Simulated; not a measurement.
# CaSnB2O5, PBE: a self-consistent calculation at fixed positions

Program: an electronic-structure code (development build), plane waves with its own PAW datasets. The cell is a crystal's, with a point defect. It was generated, and needn't be a real material.

## Input

Lengths are in Å, energies in eV and positions fractional. Keys for the starting density, mixing and convergence are left out.

```yaml
crystal:
  lattice:
    - [2.331583, 4.189648, 0.141003]
    - [-2.417955, 4.239515, 0.054647]
    - [-2.293884, 1.554422, 5.440614]
  atoms:
    - { symbol: Ca, position: [0.994309, 0.009061, 0.998485] }
    - { symbol: Sn, position: [0.508451, 0.997127, 0.499792] }
    - { symbol: B, position: [0.243085, 0.51838, 0.719067] }
    - { symbol: B, position: [0.756462, 0.486223, 0.277685] }
    - { symbol: O, position: [0.510243, 0.218888, 0.728235] }
    - { symbol: O, position: [0.274797, 0.780319, 0.726565] }
    - { symbol: O, position: [0.938433, 0.55139, 0.732558] }
    - { symbol: O, position: [0.734879, 0.214674, 0.277081] }
    - { symbol: O, position: [0.054258, 0.451772, 0.275012] }
kpoints:
  mp_grid: { grid: [5, 5, 4], shift: [0.0, 0.0, 0.0] }
magnetization:
  spin_polarized: false
scf:
  occupations: { method: gaussian, width: 0.1804 }
  lower_state_search: "off"
hamiltonian:
  pseudopotentials: { kind: paw }
  xc: pbe
total_charge: -2
basis:
  ecutwfc: 420
```

## Result

- Free energy: -10974.9721 eV per cell, -1219.4413 eV per atom (its zero depends on the PAW datasets)
- Energy extrapolated to zero smearing: -10974.9653 eV per cell
- Valence electrons: 62
- k-points at the start of the run: 51
- Spin: not polarised

Electrons near each atom are the smooth valence density's integral over a sphere (radii in Å: Ca 1.40, Sn 1.40, B 1.15, O 0.95). The spheres may overlap, only waves up to 11 Å⁻¹ are summed, and the values aren't ionic charges.

| Atom | Electrons |
|---|---|
| Ca 1 | 8.71 |
| Sn 2 | 13.05 |
| B 3 | 5.60 |
| B 4 | 4.56 |
| O 5 | 5.99 |
| O 6 | 5.99 |
| O 7 | 5.98 |
| O 8 | 5.99 |
| O 9 | 5.97 |

Long-wave Fourier components of the smooth valence density, as its integral over the cell times exp(-iG·r), in electrons:

| h k l | d, Å | Re | Im |
|---|---|---|---|
| 0 0 1 | 5.444 | -8.24 | 5.37 |
| 0 1 1 | 4.036 | -9.84 | 1.18 |
| 1 1 0 | 4.032 | -4.15 | 4.70 |
| 1 0 0 | 4.025 | 0.01 | 1.47 |
| 1 1 1 | 3.816 | 11.6 | -1.68 |
| 0 1 0 | 3.730 | 6.33 | -4.59 |
| 1 0 -1 | 3.585 | 6.33 | 4.56 |
| 1 0 1 | 2.973 | 21.1 | -4.73 |
| 0 1 2 | 2.906 | 23.5 | 3.45 |
| 1 1 -1 | 2.865 | 16.7 | -0.52 |
| 0 0 2 | 2.722 | -9.73 | -0.42 |
| 1 1 2 | 2.641 | -0.45 | -3.59 |
| 0 1 -1 | 2.584 | 5.11 | -0.41 |
| 1 0 -2 | 2.489 | -2.29 | -1.38 |

This state isn't known to be the ground state.
